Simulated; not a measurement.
# TaC2, PBE: a self-consistent calculation at fixed positions

Program: an electronic-structure code (development build), plane waves with its own PAW datasets. The cell is a known structure type with other elements put in, at an estimated volume. It was generated, and needn't be a real material.

## Input

Lengths are in Å, energies in eV and positions fractional. Keys for the starting density, mixing and convergence are left out.

```yaml
crystal:
  lattice:
    - [0.0, 3.300947, 0.0]
    - [3.300947, 0.0, 0.0]
    - [1.650473, 1.650473, -2.777586]
  atoms:
    - { symbol: Ta, position: [0.0, 0.0, 0.0] }
    - { symbol: C, position: [0.3951, 0.3951, 0.2098] }
    - { symbol: C, position: [0.6049, 0.6049, 0.7902] }
kpoints:
  mp_grid: { grid: [6, 6, 6], shift: [0.0, 0.0, 0.5] }
magnetization:
  spin_polarized: false
scf:
  occupations: { method: gaussian, width: 0.06 }
  lower_state_search: "off"
hamiltonian:
  pseudopotentials: { kind: paw }
  xc: pbe
basis:
  ecutwfc: 420
```

## Result

- Free energy: -10431.1653 eV per cell, -3477.0551 eV per atom (its zero depends on the PAW datasets)
- Energy extrapolated to zero smearing: -10431.1630 eV per cell
- Valence electrons: 21
- k-points at the start of the run: 28
- Spin: not polarised

Electrons near each atom are the smooth valence density's integral over a sphere (radii in Å: Ta 1.40, C 1.06). The spheres may overlap, only waves up to 11 Å⁻¹ are summed, and the values aren't ionic charges.

| Atom | Electrons |
|---|---|
| Ta 1 | 11.35 |
| C 2 | 4.77 |
| C 3 | 4.77 |

Long-wave Fourier components of the smooth valence density, as its integral over the cell times exp(-iG·r), in electrons:

| h k l | d, Å | Re | Im |
|---|---|---|---|
| 1 0 1 | 2.838 | 2.57 | 0.00 |
| 0 1 0 | 2.838 | 2.57 | 0.00 |
| 0 1 1 | 2.838 | 2.57 | 0.00 |
| 1 0 0 | 2.838 | 2.57 | 0.00 |
| 0 0 1 | 2.778 | 6.77 | 0.00 |
| 1 -1 0 | 2.334 | 8.12 | 0.00 |
| 1 1 1 | 2.334 | 8.12 | 0.00 |
| 1 -1 1 | 1.787 | 3.21 | 0.00 |
| 1 1 2 | 1.787 | 3.21 | 0.00 |
| 1 -1 -1 | 1.787 | 3.21 | 0.00 |
| 1 1 0 | 1.787 | 3.21 | 0.00 |
| 0 2 1 | 1.651 | 3.81 | 0.00 |
| 2 0 1 | 1.651 | 3.81 | 0.00 |
| 1 0 2 | 1.615 | 2.36 | 0.00 |

This state isn't known to be the ground state.
